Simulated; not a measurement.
# Ca4I2Br2, r2SCAN: a self-consistent calculation at fixed positions

Program: an electronic-structure code (development build), plane waves with its own PAW datasets. The cell is a known structure type with other elements put in, at an estimated volume. It was generated, and needn't be a real material.

## Input

Lengths are in Å, energies in eV and positions fractional. Keys for the starting density, mixing and convergence are left out.

```yaml
crystal:
  lattice:
    - [7.452874, 0.0, 0.0]
    - [0.0, 4.570587, 0.0]
    - [4.1e-05, 0.0, 7.706066]
  atoms:
    - { symbol: Ca, position: [0.53302, 0.0, 0.74363] }
    - { symbol: Ca, position: [0.99824, 0.5, 0.75634] }
    - { symbol: Ca, position: [0.53302, 0.0, 0.25638] }
    - { symbol: Ca, position: [0.99824, 0.5, 0.24366] }
    - { symbol: I, position: [0.17386, 0.0, 0.5] }
    - { symbol: I, position: [0.357, 0.5, 0.0] }
    - { symbol: Br, position: [0.68091, 0.5, 0.5] }
    - { symbol: Br, position: [0.85072, 0.0, 0.0] }
kpoints:
  mp_grid: { grid: [3, 4, 3], shift: [0.0, 0.5, 0.0] }
magnetization:
  spin_polarized: false
scf:
  occupations: { method: gaussian, width: 0.0903 }
  lower_state_search: "off"
hamiltonian:
  pseudopotentials: { kind: paw }
  xc: r2scan
basis:
  ecutwfc: 500
```

## Result

- Free energy: -27937.2578 eV per cell, -3492.1572 eV per atom (its zero depends on the PAW datasets)
- Energy extrapolated to zero smearing: -27937.2406 eV per cell
- Valence electrons: 88
- k-points at the start of the run: 10
- Spin: not polarised

Electrons near each atom are the smooth valence density's integral over a sphere (radii in Å: Ca 1.40, I 1.40, Br 1.40). The spheres may overlap, only waves up to 11 Å⁻¹ are summed, and the values aren't ionic charges.

| Atom | Electrons |
|---|---|
| Ca 1 | 8.43 |
| Ca 2 | 8.43 |
| Ca 3 | 8.43 |
| Ca 4 | 8.43 |
| I 5 | 15.14 |
| I 6 | 15.14 |
| Br 7 | 6.12 |
| Br 8 | 6.12 |

Long-wave Fourier components of the smooth valence density, as its integral over the cell times exp(-iG·r), in electrons:

| h k l | d, Å | Re | Im |
|---|---|---|---|
| 1 0 0 | 7.453 | -1.08 | -11.5 |
| 1 0 1 | 5.357 | -8.69 | 0.83 |
| 1 0 -1 | 5.357 | -8.69 | 0.83 |
| 0 1 1 | 3.931 | -17.3 | 0.00 |
| 0 1 -1 | 3.931 | -17.3 | 0.00 |
| 1 1 0 | 3.896 | -9.27 | 0.93 |
| 1 -1 0 | 3.896 | -9.27 | 0.93 |
| 0 0 2 | 3.853 | 6.03 | 0.00 |
| 2 0 0 | 3.726 | 11.8 | -2.37 |
| 1 1 1 | 3.477 | 2.45 | 25.0 |
| 1 -1 1 | 3.477 | 2.45 | 25.0 |
| 1 1 -1 | 3.477 | 2.45 | 25.0 |
| 1 -1 -1 | 3.477 | 2.45 | 25.0 |
| 1 0 2 | 3.423 | -1.49 | -15.4 |

This state isn't known to be the ground state.
